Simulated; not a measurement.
# Te6Nb3Ag, a composed functional: a self-consistent calculation at fixed positions

Program: an electronic-structure code (development build), plane waves with its own PAW datasets. The cell is a crystal's, with a point defect. It was generated, and needn't be a real material.

## Input

Lengths are in Å, energies in eV and positions fractional. Keys for the starting density, mixing and convergence are left out.

```yaml
crystal:
  lattice:
    - [0.077541, 3.818751, 0.009675]
    - [3.115442, -1.825324, 6.768688]
    - [6.585502, 0.122363, -6.736941]
  atoms:
    - { symbol: Te, position: [0.311594, 0.596961, 0.378323] }
    - { symbol: Te, position: [0.714155, 0.416505, 0.623966] }
    - { symbol: Te, position: [0.986688, 0.988259, 0.685913] }
    - { symbol: Te, position: [0.018765, 0.013509, 0.313158] }
    - { symbol: Te, position: [0.644674, 0.298383, 0.015892] }
    - { symbol: Te, position: [0.381567, 0.693995, 0.979954] }
    - { symbol: Nb, position: [0.647156, 0.276185, 0.294488] }
    - { symbol: Nb, position: [0.375057, 0.722289, 0.703722] }
    - { symbol: Nb, position: [0.985873, 0.999372, 0.997979] }
    - { symbol: Ag, position: [0.163342, 0.343665, 0.769305] }
kpoints:
  mp_grid: { grid: [3, 2, 1], shift: [0, 0, 0] }
magnetization:
  spin_polarized: false
scf:
  occupations: { method: fermi_dirac, width: 0.148 }
hamiltonian:
  pseudopotentials: { kind: paw }
  xc:
    exchange: pbe
    correlation: pbe
    exx: { coeff: 0.401, omega: 0.236 }
basis:
  ecutwfc: 420
```

## Result

The hybrid ran on the mesh above. Its free energy and density were then corrected to a 5×3×2 mesh, by adding the change that a PBE run showed between the two meshes.

- Free energy: -63188.1927 eV per cell, -6318.8193 eV per atom (its zero depends on the PAW datasets)
- Valence electrons: 154
- k-points at the start of the run: 4
- Spin: not polarised

Electrons near each atom are the smooth valence density's integral over a sphere (radii in Å: Te 1.40, Nb 1.40, Ag 1.40). The spheres may overlap, only waves up to 11 Å⁻¹ are summed, and the values aren't ionic charges.

| Atom | Electrons |
|---|---|
| Te 1 | 14.11 |
| Te 2 | 14.37 |
| Te 3 | 14.27 |
| Te 4 | 14.15 |
| Te 5 | 14.22 |
| Te 6 | 14.22 |
| Nb 7 | 11.14 |
| Nb 8 | 11.21 |
| Nb 9 | 11.09 |
| Ag 10 | 18.50 |

Long-wave Fourier components of the smooth valence density, as its integral over the cell times exp(-iG·r), in electrons:

| h k l | d, Å | Re | Im |
|---|---|---|---|
| 0 0 1 | 8.810 | 4.02 | 18.4 |
| 0 1 0 | 6.988 | -6.97 | -13.8 |
| 0 1 -1 | 6.762 | 9.49 | 7.44 |
| 0 1 1 | 4.721 | 6.68 | -11.9 |
| 0 1 -2 | 4.516 | -0.97 | 14.4 |
| 0 0 2 | 4.405 | -14.0 | 4.33 |
| 0 2 -1 | 3.731 | 2.93 | 5.93 |
| 1 0 0 | 3.713 | 5.25 | -9.39 |
| 1 -1 0 | 3.651 | 9.67 | 15.5 |
| 1 -1 1 | 3.534 | -15.5 | 9.16 |
| 1 0 -1 | 3.497 | -15.1 | -7.00 |
| 0 2 0 | 3.494 | 0.80 | 10.9 |
| 0 2 -2 | 3.381 | -23.6 | -9.96 |
| 1 0 1 | 3.351 | 2.40 | 7.29 |

This state isn't known to be the ground state.
